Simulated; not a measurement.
# Cr, r2SCAN +U: a self-consistent calculation at fixed positions

Program: an electronic-structure code (development build), plane waves with its own PAW datasets. The system is an isolated atom, molecule or cluster in a periodic box.

## Input

Lengths are in Å, energies in eV and positions fractional. Keys for the starting density, mixing and convergence are left out.

```yaml
crystal:
  lattice:
    - [11.560621, 0.0, 0.0]
    - [0.0, 10.107968, 0.0]
    - [0.0, 0.0, 9.678728]
  atoms:
    - { symbol: Cr, position: [0.266657, 0.834241, 0.304407] }
kpoints:
  mp_grid: { grid: [1, 1, 1], shift: [0.0, 0.0, 0.0] }
magnetization:
  spin_polarized: false
scf:
  occupations: { method: fermi_dirac, width: 0.0334 }
  lower_state_search: "off"
hamiltonian:
  pseudopotentials: { kind: paw }
  xc: r2scan
  hubbard:
    projectors: all-electron-ortho-atomic
    sites: [{ species: Cr, l: d, u_eff: 3.39 }]
basis:
  ecutwfc: 500
```

## Result

- Free energy: -3373.4561 eV per cell, -3373.4561 eV per atom (its zero depends on the PAW datasets)
- Energy extrapolated to zero smearing: -3373.4561 eV per cell
- Valence electrons: 14
- k-points at the start of the run: 1
- Spin: not polarised

Electrons near each atom are the smooth valence density's integral over a sphere (radii in Å: Cr 1.40). The spheres may overlap, only waves up to 11 Å⁻¹ are summed, and the values aren't ionic charges.

| Atom | Electrons |
|---|---|
| Cr 1 | 12.41 |

Eigenvalues of the Hubbard occupation matrices (for one spin):

- Cr 1 3d: 0.00 0.00 0.00 0.99 0.99

Long-wave Fourier components of the smooth valence density, as its integral over the cell times exp(-iG·r), in electrons:

| h k l | d, Å | Re | Im |
|---|---|---|---|
| 1 0 0 | 11.561 | -1.41 | -13.4 |
| 0 1 0 | 10.108 | 6.72 | 11.5 |
| 0 0 1 | 9.679 | -4.44 | -12.5 |
| 1 1 0 | 7.609 | 10.3 | -7.59 |
| 1 -1 0 | 7.609 | -11.7 | -5.28 |
| 1 0 1 | 7.421 | -11.5 | 5.51 |
| 1 0 -1 | 7.421 | 12.4 | 3.00 |
| 0 1 1 | 6.991 | 8.13 | -9.66 |
| 0 1 -1 | 6.991 | -12.4 | 2.35 |
| 1 1 1 | 5.982 | -10.1 | -6.84 |
| 1 1 -1 | 5.982 | 3.52 | 11.7 |
| 1 -1 1 | 5.982 | -1.01 | 12.2 |
| 1 -1 -1 | 5.982 | 8.47 | -8.79 |
| 2 0 0 | 5.780 | -11.9 | 2.52 |

A later search on this cell and these settings reached a lower state, so the state above isn't the ground state.
